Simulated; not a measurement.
# InLi2, PBE: a self-consistent calculation at fixed positions

Program: an electronic-structure code (development build), plane waves with its own PAW datasets. The cell is a crystal's, with a point defect. It was generated, and needn't be a real material.

## Input

Lengths are in Å, energies in eV and positions fractional. Keys for the starting density, mixing and convergence are left out.

```yaml
crystal:
  lattice:
    - [0.062803, 3.115155, 3.193238]
    - [3.041195, 0.127862, 3.128178]
    - [3.224683, 3.233583, -0.055625]
  atoms:
    - { symbol: In, position: [0.065655, 0.938914, 0.97606] }
    - { symbol: Li, position: [0.248287, 0.282715, 0.184323] }
    - { symbol: Li, position: [0.471164, 0.501974, 0.49721] }
kpoints:
  mp_grid: { grid: [5, 5, 5], shift: [0.0, 0.0, 0.5] }
magnetization:
  spin_polarized: false
scf:
  occupations: { method: gaussian, width: 0.2213 }
  lower_state_search: "off"
hamiltonian:
  pseudopotentials: { kind: paw }
  xc: pbe
basis:
  ecutwfc: 420
```

## Result

- Free energy: -6006.8131 eV per cell, -2002.2710 eV per atom (its zero depends on the PAW datasets)
- Energy extrapolated to zero smearing: -6006.7955 eV per cell
- Valence electrons: 19
- k-points at the start of the run: 63
- Spin: not polarised

Electrons near each atom are the smooth valence density's integral over a sphere (radii in Å: In 1.40, Li 1.40). The spheres may overlap, only waves up to 11 Å⁻¹ are summed, and the values aren't ionic charges.

| Atom | Electrons |
|---|---|
| In 1 | 11.46 |
| Li 2 | 2.95 |
| Li 3 | 2.60 |

Long-wave Fourier components of the smooth valence density, as its integral over the cell times exp(-iG·r), in electrons:

| h k l | d, Å | Re | Im |
|---|---|---|---|
| 0 0 1 | 3.756 | 7.60 | -0.58 |
| 1 1 1 | 3.669 | 6.30 | 2.67 |
| 1 0 0 | 3.566 | 5.99 | -5.85 |
| 0 1 0 | 3.469 | 5.43 | 1.34 |
| 1 1 0 | 3.187 | 7.88 | 0.48 |
| 1 0 1 | 3.103 | 7.55 | -2.43 |
| 0 1 1 | 3.092 | 6.61 | 3.55 |
| 1 1 2 | 2.283 | 8.22 | 2.76 |
| 1 0 -1 | 2.263 | 7.74 | -3.35 |
| 2 1 1 | 2.229 | 8.26 | -0.66 |
| 0 1 -1 | 2.217 | 8.09 | 0.33 |
| 1 2 1 | 2.178 | 7.68 | 2.86 |
| 1 -1 0 | 2.108 | 6.55 | -3.03 |
| 1 1 -1 | 1.944 | 2.18 | -2.20 |

This state isn't known to be the ground state.
